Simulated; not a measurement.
# CuSmO2, PBE: a self-consistent calculation at fixed positions

Program: an electronic-structure code (development build), plane waves with its own PAW datasets. The cell is strained, with displaced atoms. It was generated, and needn't be a real material.

## Input

Lengths are in Å, energies in eV and positions fractional. Keys for the starting density, mixing and convergence are left out.

```yaml
crystal:
  lattice:
    - [1.890273, 3.051797, -0.046528]
    - [-1.830298, 3.01717, 0.032596]
    - [-0.143073, -2.035501, 5.441455]
  atoms:
    - { symbol: Cu, position: [0.959351, 0.995816, 0.000201] }
    - { symbol: Sm, position: [0.491443, 0.484083, 0.495649] }
    - { symbol: O, position: [0.124432, 0.107813, 0.30303] }
    - { symbol: O, position: [0.913711, 0.893438, 0.680921] }
kpoints:
  mp_grid: { grid: [6, 6, 4], shift: [0.5, 0.0, 0.5] }
magnetization:
  spin_polarized: false
scf:
  occupations: { method: fermi_dirac, width: 0.0953 }
  lower_state_search: "off"
hamiltonian:
  pseudopotentials: { kind: paw }
  xc: pbe
basis:
  ecutwfc: 420
```

## Result

- Free energy: -16003.4927 eV per cell, -4000.8732 eV per atom (its zero depends on the PAW datasets)
- Energy extrapolated to zero smearing: -16003.1702 eV per cell
- Valence electrons: 47
- k-points at the start of the run: 72
- Spin: not polarised

Electrons near each atom are the smooth valence density's integral over a sphere (radii in Å: Cu 1.40, Sm 1.40, O 0.95). The spheres may overlap, only waves up to 11 Å⁻¹ are summed, and the values aren't ionic charges.

| Atom | Electrons |
|---|---|
| Cu 1 | 19.72 |
| Sm 2 | 13.90 |
| O 3 | 5.85 |
| O 4 | 5.76 |

Long-wave Fourier components of the smooth valence density, as its integral over the cell times exp(-iG·r), in electrons:

| h k l | d, Å | Re | Im |
|---|---|---|---|
| 0 0 1 | 5.433 | 0.34 | -0.57 |
| 1 0 0 | 3.114 | 12.5 | 2.37 |
| 0 1 0 | 3.107 | 13.0 | -0.54 |
| 1 0 -1 | 3.017 | 25.2 | 3.49 |
| 1 1 -1 | 2.985 | 12.5 | 1.68 |
| 0 1 -1 | 2.899 | 25.2 | 0.86 |
| 1 1 0 | 2.840 | 23.7 | 4.92 |
| 0 0 2 | 2.716 | 15.8 | -0.22 |
| 0 1 1 | 2.532 | 13.6 | 0.93 |
| 1 0 1 | 2.468 | 13.0 | 4.34 |
| 1 1 -2 | 2.438 | 13.1 | 5.79 |
| 1 0 -2 | 2.329 | -1.39 | 4.86 |
| 0 1 -2 | 2.224 | -0.69 | 0.81 |
| 1 1 1 | 2.216 | -0.99 | 2.84 |

This state isn't known to be the ground state.
